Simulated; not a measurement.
# CdSe, BLYP: a self-consistent calculation at fixed positions

Program: an electronic-structure code (development build), plane waves with its own PAW datasets. The cell is a known structure type with other elements put in, at an estimated volume. It was generated, and needn't be a real material.

## Input

Lengths are in Å, energies in eV and positions fractional. Keys for the starting density, mixing and convergence are left out.

```yaml
crystal:
  lattice:
    - [0.0, 3.07059, 3.07059]
    - [3.07059, 0.0, 3.07059]
    - [3.07059, 3.07059, 0.0]
  atoms:
    - { symbol: Cd, position: [0.25, 0.25, 0.25] }
    - { symbol: Se, position: [0.0, 0.0, 0.0] }
kpoints:
  mp_grid: { grid: [5, 5, 5], shift: [0.0, 0.0, 0.0] }
magnetization:
  spin_polarized: false
scf:
  occupations: { method: gaussian, width: 0.2224 }
  lower_state_search: "off"
hamiltonian:
  pseudopotentials: { kind: paw }
  xc: blyp
basis:
  ecutwfc: 420
```

## Result

- Free energy: -13751.5678 eV per cell, -6875.7839 eV per atom (its zero depends on the PAW datasets)
- Energy extrapolated to zero smearing: -13751.5672 eV per cell
- Valence electrons: 36
- k-points at the start of the run: 10
- Spin: not polarised

Electrons near each atom are the smooth valence density's integral over a sphere (radii in Å: Cd 1.40, Se 1.40). The spheres may overlap, only waves up to 11 Å⁻¹ are summed, and the values aren't ionic charges.

| Atom | Electrons |
|---|---|
| Cd 1 | 18.76 |
| Se 2 | 15.07 |

Long-wave Fourier components of the smooth valence density, as its integral over the cell times exp(-iG·r), in electrons:

| h k l | d, Å | Re | Im |
|---|---|---|---|
| 0 0 1 | 3.546 | 12.1 | -14.8 |
| 0 1 0 | 3.546 | 12.1 | -14.8 |
| 1 0 0 | 3.546 | 12.1 | -14.8 |
| 1 1 1 | 3.546 | 12.1 | 14.8 |
| 0 1 1 | 3.071 | -2.59 | 0.00 |
| 1 0 1 | 3.071 | -2.59 | 0.00 |
| 1 1 0 | 3.071 | -2.59 | 0.00 |
| 0 1 -1 | 2.171 | 18.6 | 0.00 |
| 1 0 -1 | 2.171 | 18.6 | 0.00 |
| 1 1 2 | 2.171 | 18.6 | 0.00 |
| 1 2 1 | 2.171 | 18.6 | 0.00 |
| 1 -1 0 | 2.171 | 18.6 | 0.00 |
| 2 1 1 | 2.171 | 18.6 | 0.00 |
| 0 1 2 | 1.852 | 7.15 | 8.35 |

This state isn't known to be the ground state.
